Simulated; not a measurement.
# ZnWO5Sr2, LDA +U: a self-consistent calculation at fixed positions

Program: an electronic-structure code (development build), plane waves with its own PAW datasets. The cell is a crystal's, with a point defect. It was generated, and needn't be a real material.

## Input

Lengths are in Å, energies in eV and positions fractional. Keys for the starting density, mixing and convergence are left out.

```yaml
crystal:
  lattice:
    - [-0.000777, 3.843263, 3.842218]
    - [3.842251, 0.003081, 3.83836]
    - [3.844091, 3.841245, 0.001241]
  atoms:
    - { symbol: Zn, position: [0.506221, 0.455751, 0.496597] }
    - { symbol: W, position: [0.990739, 0.032451, 0.982028], spin: 0.74 }
    - { symbol: O, position: [0.770605, 0.236263, 0.310224] }
    - { symbol: O, position: [0.267604, 0.680945, 0.281109] }
    - { symbol: O, position: [0.725075, 0.296143, 0.734467] }
    - { symbol: O, position: [0.264465, 0.287592, 0.741984] }
    - { symbol: O, position: [0.746213, 0.714729, 0.266012] }
    - { symbol: Sr, position: [0.228563, 0.248188, 0.25354] }
    - { symbol: Sr, position: [0.777828, 0.731483, 0.739494] }
kpoints:
  mp_grid: { grid: [4, 4, 4], shift: [0.0, 0.0, 0.5] }
magnetization:
  spin_polarized: true
scf:
  occupations: { method: fermi_dirac, width: 0.0178 }
  lower_state_search: "off"
hamiltonian:
  pseudopotentials: { kind: paw }
  xc: lda
  hubbard:
    projectors: atomic
    sites: [{ species: W, l: d, u_eff: 2.26 }]
    double_counting: amf
basis:
  ecutwfc: 420
```

## Result

- Free energy: -23042.2115 eV per cell, -2560.2457 eV per atom (its zero depends on the PAW datasets)
- Valence electrons: 76
- Spin: collinear
- Total spin moment of the cell: about 1.9 μB

Electrons near each atom are the smooth valence density's integral over a sphere (radii in Å: Zn 1.40, W 1.40, O 0.95, Sr 1.40). The spheres may overlap, only waves up to 11 Å⁻¹ are summed, and the values aren't ionic charges. The spin moments are the program's own, from other spheres that don't overlap.

| Atom | Electrons | Spin moment, μB |
|---|---|---|
| Zn 1 | 15.16 | 0.03 |
| W 2 | 12.56 | 0.55 |
| O 3 | 5.88 | 0.10 |
| O 4 | 5.72 | 0.04 |
| O 5 | 5.75 | 0.01 |
| O 6 | 5.88 | 0.06 |
| O 7 | 5.65 | 0.07 |
| Sr 8 | 8.17 | 0.01 |
| Sr 9 | 8.14 | 0.02 |

Eigenvalues of the Hubbard occupation matrices (spin up; spin down):

- W 2 5d: 0.47 0.56 0.59 0.81 0.93; 0.38 0.40 0.48 0.52 0.59

Long-wave Fourier components of the smooth valence density, as its integral over the cell times exp(-iG·r), in electrons:

| h k l | d, Å | Re | Im |
|---|---|---|---|
| 1 0 0 | 4.438 | 0.83 | 6.16 |
| 1 1 1 | 4.437 | -3.85 | -7.64 |
| 0 0 1 | 4.435 | -4.85 | -4.11 |
| 0 1 0 | 4.432 | -6.18 | -10.2 |
| 0 1 1 | 3.844 | 21.2 | 2.30 |
| 1 0 1 | 3.841 | 11.3 | -1.48 |
| 1 1 0 | 3.840 | 11.3 | 1.50 |
| 1 0 -1 | 2.717 | 18.2 | -1.52 |
| 2 1 1 | 2.717 | 9.37 | 0.27 |
| 1 1 2 | 2.717 | 19.2 | 5.79 |
| 1 -1 0 | 2.716 | 18.4 | -0.34 |
| 1 2 1 | 2.716 | 17.0 | 6.46 |
| 0 1 -1 | 2.714 | 10.4 | 1.18 |
| 1 -1 -1 | 2.318 | -4.52 | -0.34 |

This state isn't known to be the ground state.
